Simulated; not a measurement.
# TlCs2F6Bi, PBE: a self-consistent calculation at fixed positions

Program: an electronic-structure code (development build), plane waves with its own PAW datasets. The cell is strained, with displaced atoms. It was generated, and needn't be a real material.

## Input

Lengths are in Å, energies in eV and positions fractional. Keys for the starting density, mixing and convergence are left out.

```yaml
crystal:
  lattice:
    - [-0.002966, 4.734536, 4.733106]
    - [4.732441, -0.006473, 4.736613]
    - [4.727052, 4.732653, -0.001084]
  atoms:
    - { symbol: Tl, position: [0.487754, 0.494329, 0.553611] }
    - { symbol: Cs, position: [0.234847, 0.260586, 0.240546] }
    - { symbol: Cs, position: [0.758543, 0.752711, 0.767469] }
    - { symbol: F, position: [0.793718, 0.177944, 0.259075] }
    - { symbol: F, position: [0.2189, 0.753856, 0.242436] }
    - { symbol: F, position: [0.256425, 0.726682, 0.763884] }
    - { symbol: F, position: [0.767486, 0.233345, 0.729268] }
    - { symbol: F, position: [0.23486, 0.22429, 0.761559] }
    - { symbol: F, position: [0.762891, 0.753067, 0.227335] }
    - { symbol: Bi, position: [0.983643, 0.008598, 0.022289] }
kpoints:
  mp_grid: { grid: [4, 4, 4], shift: [0.5, 0.5, 0.5] }
magnetization:
  spin_polarized: false
scf:
  occupations: { method: fermi_dirac }
  lower_state_search: "off"
hamiltonian:
  pseudopotentials: { kind: paw }
  xc: pbe
basis:
  ecutwfc: 420
```

## Result

- Free energy: -40038.2767 eV per cell, -4003.8277 eV per atom (its zero depends on the PAW datasets)
- Energy extrapolated to zero smearing: -40038.2767 eV per cell
- Valence electrons: 88
- k-points at the start of the run: 32
- Spin: not polarised

Electrons near each atom are the smooth valence density's integral over a sphere (radii in Å: Tl 1.40, Cs 1.40, F 0.96, Bi 1.40). The spheres may overlap, only waves up to 11 Å⁻¹ are summed, and the values aren't ionic charges.

| Atom | Electrons |
|---|---|
| Tl 1 | 11.40 |
| Cs 2 | 6.69 |
| Cs 3 | 6.69 |
| F 4 | 6.77 |
| F 5 | 6.69 |
| F 6 | 6.72 |
| F 7 | 6.70 |
| F 8 | 6.69 |
| F 9 | 6.68 |
| Bi 10 | 12.90 |

Long-wave Fourier components of the smooth valence density, as its integral over the cell times exp(-iG·r), in electrons:

| h k l | d, Å | Re | Im |
|---|---|---|---|
| 0 1 0 | 5.473 | 4.92 | -0.20 |
| 1 0 0 | 5.467 | 6.86 | 0.22 |
| 0 0 1 | 5.465 | 3.81 | 1.80 |
| 1 1 1 | 5.463 | 2.01 | 1.63 |
| 1 0 1 | 4.737 | 22.2 | -6.85 |
| 1 1 0 | 4.735 | 22.6 | 3.78 |
| 0 1 1 | 4.731 | 22.4 | -3.94 |
| 0 1 -1 | 3.351 | 10.9 | 7.71 |
| 1 -1 0 | 3.350 | 13.8 | 6.28 |
| 1 2 1 | 3.348 | 12.9 | -6.97 |
| 2 1 1 | 3.347 | 12.5 | -5.95 |
| 1 0 -1 | 3.346 | 11.4 | 6.17 |
| 1 1 2 | 3.345 | 10.8 | -7.64 |
| 1 -1 1 | 2.858 | 3.77 | 0.50 |

This state isn't known to be the ground state.
